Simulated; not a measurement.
# Sb2Os4, a composed functional: a self-consistent calculation at fixed positions

Program: an electronic-structure code (development build), plane waves with its own PAW datasets. The cell is a known structure type with other elements put in, at an estimated volume. It was generated, and needn't be a real material.

## Input

Lengths are in Å, energies in eV and positions fractional. Keys for the starting density, mixing and convergence are left out.

```yaml
crystal:
  lattice:
    - [3.45642549, 0.0, 0.0]
    - [0.0, 3.45642549, 0.0]
    - [0.0, 0.0, 9.80523702]
  atoms:
    - { symbol: Sb, position: [0.0, 0.0, 0.0] }
    - { symbol: Sb, position: [0.5, 0.5, 0.5] }
    - { symbol: Os, position: [0.0, 0.5, 0.136] }
    - { symbol: Os, position: [0.0, 0.5, 0.636] }
    - { symbol: Os, position: [0.5, 0.0, 0.364] }
    - { symbol: Os, position: [0.5, 0.0, 0.864] }
kpoints:
  mp_grid: { grid: [5, 5, 2], shift: [0.0, 0.0, 0.0] }
magnetization:
  spin_polarized: false
scf:
  occupations: { method: fermi_dirac }
  lower_state_search: "off"
hamiltonian:
  pseudopotentials: { kind: paw }
  xc: { exchange: rpbe, correlation: pbe }
basis:
  ecutwfc: 420
```

## Result

- Free energy: -58553.2681 eV per cell, -9758.8780 eV per atom (its zero depends on the PAW datasets)
- Energy extrapolated to zero smearing: -58553.1304 eV per cell
- Valence electrons: 94
- k-points at the start of the run: 12
- Spin: not polarised

Electrons near each atom are the smooth valence density's integral over a sphere (radii in Å: Sb 1.40, Os 1.40). The spheres may overlap, only waves up to 11 Å⁻¹ are summed, and the values aren't ionic charges.

| Atom | Electrons |
|---|---|
| Sb 1 | 15.02 |
| Sb 2 | 15.02 |
| Os 3 | 15.26 |
| Os 4 | 15.26 |
| Os 5 | 15.26 |
| Os 6 | 15.26 |

Long-wave Fourier components of the smooth valence density, as its integral over the cell times exp(-iG·r), in electrons:

| h k l | d, Å | Re | Im |
|---|---|---|---|
| 0 0 2 | 4.903 | 17.0 | 0.00 |
| 0 1 1 | 3.260 | 19.1 | 0.00 |
| 0 1 -1 | 3.260 | 19.1 | 0.00 |
| 1 0 1 | 3.260 | 19.1 | 0.00 |
| 1 0 -1 | 3.260 | 19.1 | 0.00 |
| 0 1 2 | 2.825 | 0.00 | 34.0 |
| 0 1 -2 | 2.825 | 0.00 | -34.0 |
| 1 0 2 | 2.825 | 0.00 | -34.0 |
| 1 0 -2 | 2.825 | 0.00 | 34.0 |
| 0 0 4 | 2.451 | -12.9 | 0.00 |
| 1 1 0 | 2.444 | -13.9 | 0.00 |
| 1 -1 0 | 2.444 | -13.9 | 0.00 |
| 0 1 3 | 2.375 | 14.1 | 0.00 |
| 0 1 -3 | 2.375 | 14.1 | 0.00 |

This state isn't known to be the ground state.
